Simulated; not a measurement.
# AlRh3, LDA with spin-orbit coupling: a self-consistent calculation at fixed positions

Program: an electronic-structure code (development build), plane waves with its own PAW datasets. The cell is a known structure type with other elements put in, at an estimated volume. It was generated, and needn't be a real material.

## Input

Lengths are in Å, energies in eV and positions fractional. Keys for the starting density, mixing and convergence are left out.

```yaml
crystal:
  lattice:
    - [0.0, 4.26601685, 0.0]
    - [4.26601685, 0.0, 0.0]
    - [2.13300893, 2.13300893, -4.13315661]
  atoms:
    - { symbol: Al, position: [0.0, 0.0, 0.0] }
    - { symbol: Rh, position: [0.5, 0.5, 0.0], spin: 1, spin_axis: [0.41686, 0.41686, -0.80775] }
    - { symbol: Rh, position: [0.25, 0.75, 0.5], spin: 1, spin_axis: [0.41686, 0.41686, -0.80775] }
    - { symbol: Rh, position: [0.75, 0.25, 0.5], spin: 1, spin_axis: [0.41686, 0.41686, -0.80775] }
kpoints:
  mp_grid: { grid: [5, 5, 4], shift: [0.5, 0.5, 0.0] }
magnetization:
  noncollinear: true
  spin_orbit: true
scf:
  occupations: { method: fermi_dirac }
hamiltonian:
  pseudopotentials: { kind: paw_fr }
  xc: lda
basis:
  ecutwfc: 420
```

## Result

- Free energy: -19352.2494 eV per cell, -4838.0623 eV per atom (its zero depends on the PAW datasets)
- Energy extrapolated to zero smearing: -19352.1497 eV per cell
- Valence electrons: 54
- k-points at the start of the run: 33
- Spin: spinor wavefunctions, with every site's spin moment under 0.01 μB

Electrons near each atom are the smooth valence density's integral over a sphere (radii in Å: Al 1.40, Rh 1.40). The spheres may overlap, only waves up to 11 Å⁻¹ are summed, and the values aren't ionic charges.

| Atom | Electrons |
|---|---|
| Al 1 | 1.76 |
| Rh 2 | 15.87 |
| Rh 3 | 15.88 |
| Rh 4 | 15.88 |

Long-wave Fourier components of the smooth valence density, as its integral over the cell times exp(-iG·r), in electrons:

| h k l | d, Å | Re | Im |
|---|---|---|---|
| 0 0 1 | 4.133 | -12.0 | 0.00 |
| 0 1 1 | 3.791 | -11.6 | 0.00 |
| 1 0 1 | 3.791 | -11.6 | 0.00 |
| 0 1 0 | 3.791 | -11.6 | 0.00 |
| 1 0 0 | 3.791 | -11.6 | 0.00 |
| 1 -1 0 | 3.017 | -10.3 | 0.00 |
| 1 1 1 | 3.017 | -10.3 | 0.00 |
| 1 1 2 | 2.437 | 26.0 | 0.00 |
| 1 -1 1 | 2.437 | 26.0 | 0.00 |
| 1 -1 -1 | 2.437 | 26.0 | 0.00 |
| 1 1 0 | 2.437 | 26.0 | 0.00 |
| 0 1 2 | 2.315 | -8.16 | 0.00 |
| 1 0 2 | 2.315 | -8.16 | 0.00 |
| 0 1 -1 | 2.315 | -8.16 | 0.00 |

This state isn't known to be the ground state.
